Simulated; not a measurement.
# Sn8Lu8Cu8, PBEsol: a self-consistent calculation at fixed positions

Program: an electronic-structure code (development build), plane waves with its own PAW datasets. The cell is disordered. It was generated, and needn't be a real material.

## Input

Lengths are in Å, energies in eV and positions fractional. Keys for the starting density, mixing and convergence are left out.

```yaml
crystal:
  lattice:
    - [9.072628, -2.147381, 0.415518]
    - [-0.386751, 8.323835, -0.080474]
    - [-0.876702, -1.844045, 7.323089]
  atoms:
    - { symbol: Sn, position: [0.991573, 0.274858, 0.859421] }
    - { symbol: Sn, position: [0.499867, 0.777266, 0.732462] }
    - { symbol: Sn, position: [0.710813, 0.075591, 0.844007] }
    - { symbol: Sn, position: [0.88259, 0.068971, 0.486659] }
    - { symbol: Sn, position: [0.582351, 0.896371, 0.433017] }
    - { symbol: Sn, position: [0.90447, 0.349023, 0.194829] }
    - { symbol: Sn, position: [0.053601, 0.111455, 0.149732] }
    - { symbol: Sn, position: [0.977493, 0.594136, 0.504453] }
    - { symbol: Lu, position: [0.943458, 0.898328, 0.772192] }
    - { symbol: Lu, position: [0.75758, 0.353187, 0.65273] }
    - { symbol: Lu, position: [0.520032, 0.479459, 0.4427] }
    - { symbol: Lu, position: [0.257706, 0.818819, 0.440006] }
    - { symbol: Lu, position: [0.790624, 0.707916, 0.269098] }
    - { symbol: Lu, position: [0.206536, 0.197387, 0.593291] }
    - { symbol: Lu, position: [0.364589, 0.093348, 0.200166] }
    - { symbol: Lu, position: [0.035837, 0.649337, 0.992027] }
    - { symbol: Cu, position: [0.232845, 0.564011, 0.716704], spin: 1.0 }
    - { symbol: Cu, position: [0.254765, 0.469503, 0.044849], spin: 1.0 }
    - { symbol: Cu, position: [0.678263, 0.644755, 0.88856], spin: 1.0 }
    - { symbol: Cu, position: [0.443921, 0.77034, 0.070025], spin: 1.0 }
    - { symbol: Cu, position: [0.199399, 0.43297, 0.367658], spin: 1.0 }
    - { symbol: Cu, position: [0.665493, 0.367546, 0.020172], spin: 1.0 }
    - { symbol: Cu, position: [0.250944, 0.889579, 0.833836], spin: 1.0 }
    - { symbol: Cu, position: [0.473537, 0.130929, 0.713237], spin: 1.0 }
kpoints:
  mp_grid: { grid: [2, 3, 3], shift: [0.0, 0.5, 0.0] }
magnetization:
  spin_polarized: true
scf:
  occupations: { method: fermi_dirac }
hamiltonian:
  pseudopotentials: { kind: paw }
  xc: pbesol
basis:
  ecutwfc: 420
```

## Result

- Free energy: -217195.2108 eV per cell, -9049.8005 eV per atom (its zero depends on the PAW datasets)
- Energy extrapolated to zero smearing: -217194.9547 eV per cell
- Valence electrons: 464
- k-points at the start of the run: 10
- Spin: collinear, with every site's spin moment under 0.01 μB

Electrons near each atom are the smooth valence density's integral over a sphere (radii in Å: Sn 1.40, Lu 1.40, Cu 1.40). The spheres may overlap, only waves up to 11 Å⁻¹ are summed, and the values aren't ionic charges.

| Atom | Electrons |
|---|---|
| Sn 1 | 12.67 |
| Sn 2 | 12.54 |
| Sn 3 | 12.61 |
| Sn 4 | 12.55 |
| Sn 5 | 12.44 |
| Sn 6 | 12.51 |
| Sn 7 | 12.38 |
| Sn 8 | 12.51 |
| Lu 9 | 23.01 |
| Lu 10 | 22.97 |
| Lu 11 | 22.82 |
| Lu 12 | 22.89 |
| Lu 13 | 22.94 |
| Lu 14 | 22.85 |
| Lu 15 | 22.79 |
| Lu 16 | 22.85 |
| Cu 17 | 18.48 |
| Cu 18 | 18.30 |
| Cu 19 | 18.33 |
| Cu 20 | 18.32 |
| Cu 21 | 18.52 |
| Cu 22 | 18.41 |
| Cu 23 | 18.45 |
| Cu 24 | 18.38 |

Long-wave Fourier components of the smooth valence density, as the integral over the cell of the density times exp(-iG·r), in electrons:

| h k l | d, Å | Re | Im |
|---|---|---|---|
| 1 0 0 | 8.938 | 4.01 | -27.8 |
| 0 1 0 | 7.736 | -22.6 | 18.4 |
| 0 0 1 | 7.340 | -1.77 | 33.3 |
| 1 -1 0 | 6.915 | -16.2 | -9.86 |
| 0 1 -1 | 6.188 | -13.0 | -4.43 |
| 1 0 -1 | 5.932 | 23.4 | 7.77 |
| 1 -1 1 | 5.507 | -17.1 | -25.8 |
| 1 0 1 | 5.444 | -1.48 | 21.7 |
| 1 1 0 | 5.161 | -4.24 | -22.0 |
| 1 1 -1 | 4.752 | 14.3 | -44.3 |
| 0 1 1 | 4.744 | -5.11 | 42.0 |
| 1 -1 -1 | 4.664 | -20.2 | 15.3 |
| 2 0 0 | 4.469 | -37.5 | 3.29 |
| 2 -1 0 | 4.465 | 39.1 | 35.3 |

This state isn't known to be the ground state.
